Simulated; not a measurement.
# Ir2Ge2Ba, PBE with spin-orbit coupling: a self-consistent calculation at fixed positions

Program: an electronic-structure code (development build), plane waves with its own PAW datasets. The cell is a known structure type with other elements put in, at an estimated volume. It was generated, and needn't be a real material.

## Input

Lengths are in Å, energies in eV and positions fractional. Keys for the starting density, mixing and convergence are left out.

```yaml
crystal:
  lattice:
    - [0.0, 4.34630013, 0.0]
    - [4.34630013, 0.0, 0.0]
    - [2.17315057, 2.17315057, -6.29965]
  atoms:
    - { symbol: Ir, position: [0.75, 0.25, 0.5], spin: 1, spin_axis: [0.31004, 0.31004, -0.89875] }
    - { symbol: Ir, position: [0.25, 0.75, 0.5], spin: 1, spin_axis: [0.31004, 0.31004, -0.89875] }
    - { symbol: Ge, position: [0.375, 0.375, 0.25] }
    - { symbol: Ge, position: [0.625, 0.625, 0.75] }
    - { symbol: Ba, position: [0.0, 0.0, 0.0] }
kpoints:
  mp_grid: { grid: [5, 5, 3], shift: [0.5, 0.5, 0.5] }
magnetization:
  noncollinear: true
  spin_orbit: true
scf:
  occupations: { method: cold, width: 0.0435 }
hamiltonian:
  pseudopotentials: { kind: paw_fr }
  xc: pbe
basis:
  ecutwfc: 420
```

## Result

- Free energy: -38480.4441 eV per cell, -7696.0888 eV per atom (its zero depends on the PAW datasets)
- Energy extrapolated to zero smearing: -38480.4444 eV per cell
- Valence electrons: 72
- k-points at the start of the run: 24
- Spin: spinor wavefunctions, with every site's spin moment under 0.01 μB

Electrons near each atom are the smooth valence density's integral over a sphere (radii in Å: Ir 1.40, Ge 1.40, Ba 1.40). The spheres may overlap, only waves up to 11 Å⁻¹ are summed, and the values aren't ionic charges.

| Atom | Electrons |
|---|---|
| Ir 1 | 15.65 |
| Ir 2 | 15.65 |
| Ge 3 | 12.96 |
| Ge 4 | 12.96 |
| Ba 5 | 7.36 |

Long-wave Fourier components of the smooth valence density, as the integral over the cell of the density times exp(-iG·r), in electrons:

| h k l | d, Å | Re | Im |
|---|---|---|---|
| 0 0 1 | 6.300 | -22.5 | 0.00 |
| 0 1 1 | 4.109 | -10.5 | 0.00 |
| 1 0 1 | 4.109 | -10.5 | 0.00 |
| 0 1 0 | 4.109 | -10.5 | 0.00 |
| 1 0 0 | 4.109 | -10.5 | 0.00 |
| 0 0 2 | 3.150 | 4.40 | 0.00 |
| 1 -1 0 | 3.073 | 2.86 | 0.00 |
| 1 1 1 | 3.073 | 2.86 | 0.00 |
| 0 1 2 | 3.020 | 17.1 | 0.00 |
| 1 0 2 | 3.020 | 17.1 | 0.00 |
| 0 1 -1 | 3.020 | 17.1 | 0.00 |
| 1 0 -1 | 3.020 | 17.1 | 0.00 |
| 1 1 2 | 2.762 | 21.1 | 0.00 |
| 1 -1 1 | 2.762 | 21.1 | 0.00 |

This state isn't known to be the ground state.
